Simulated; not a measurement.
# TlZnN3O6, PBE: a self-consistent calculation at fixed positions

Program: an electronic-structure code (development build), plane waves with its own PAW datasets. The cell is a known structure type with other elements put in, then strained and with its atoms displaced. It was generated, and needn't be a real material.

## Input

Lengths are in Å, energies in eV and positions fractional. Keys for the starting density, mixing and convergence are left out.

```yaml
crystal:
  lattice:
    - [5.250245, 0.052046, -0.112267]
    - [0.052046, 5.335323, -0.005331]
    - [-0.112267, -0.005331, 5.074567]
  atoms:
    - { symbol: Tl, position: [0.001234, 0.008905, 0.000818] }
    - { symbol: Zn, position: [0.500752, 0.499664, 0.511932] }
    - { symbol: "N", position: [0.982606, 0.496309, 0.502811] }
    - { symbol: "N", position: [0.49446, 0.991254, 0.489895] }
    - { symbol: "N", position: [0.506613, 0.491868, 0.011616] }
    - { symbol: O, position: [0.991666, 0.253895, 0.496107] }
    - { symbol: O, position: [0.999568, 0.766101, 0.496702] }
    - { symbol: O, position: [0.48709, 0.017337, 0.232508] }
    - { symbol: O, position: [0.515828, 0.006002, 0.757411] }
    - { symbol: O, position: [0.233655, 0.508171, 0.002066] }
    - { symbol: O, position: [0.774679, 0.50033, 0.006523] }
kpoints:
  mp_grid: { grid: [4, 4, 4], shift: [0.0, 0.5, 0.5] }
magnetization:
  spin_polarized: false
scf:
  occupations: { method: fermi_dirac }
  lower_state_search: "off"
hamiltonian:
  pseudopotentials: { kind: paw }
  xc: pbe
basis:
  ecutwfc: 420
```

## Result

- Free energy: -19295.7772 eV per cell, -1754.1616 eV per atom (its zero depends on the PAW datasets)
- Energy extrapolated to zero smearing: -19295.5970 eV per cell
- Valence electrons: 76
- k-points at the start of the run: 32
- Spin: not polarised

Electrons near each atom are the smooth valence density's integral over a sphere (radii in Å: Tl 1.40, Zn 1.40, N 1.02, O 0.95). The spheres may overlap, only waves up to 11 Å⁻¹ are summed, and the values aren't ionic charges.

| Atom | Electrons |
|---|---|
| Tl 1 | 11.12 |
| Zn 2 | 10.84 |
| N 3 | 5.28 |
| N 4 | 5.40 |
| N 5 | 5.02 |
| O 6 | 5.75 |
| O 7 | 5.50 |
| O 8 | 5.70 |
| O 9 | 5.62 |
| O 10 | 5.53 |
| O 11 | 5.55 |

Long-wave Fourier components of the smooth valence density, as its integral over the cell times exp(-iG·r), in electrons:

| h k l | d, Å | Re | Im |
|---|---|---|---|
| 0 1 0 | 5.335 | -4.08 | -1.13 |
| 1 0 0 | 5.246 | -2.94 | 0.82 |
| 0 0 1 | 5.071 | -3.42 | -0.27 |
| 1 1 0 | 3.777 | 4.21 | -0.55 |
| 1 0 -1 | 3.728 | 5.62 | -0.15 |
| 1 -1 0 | 3.704 | 3.18 | -0.94 |
| 0 1 -1 | 3.678 | 5.05 | -0.24 |
| 0 1 1 | 3.673 | 4.34 | -1.13 |
| 1 0 1 | 3.569 | 3.99 | -0.97 |
| 1 1 -1 | 3.077 | 6.47 | 0.12 |
| 1 -1 -1 | 3.034 | 6.93 | -0.17 |
| 1 1 1 | 2.984 | 4.94 | 1.10 |
| 1 -1 1 | 2.950 | 4.31 | 0.60 |
| 0 2 0 | 2.667 | 29.8 | -0.42 |

This state isn't known to be the ground state.
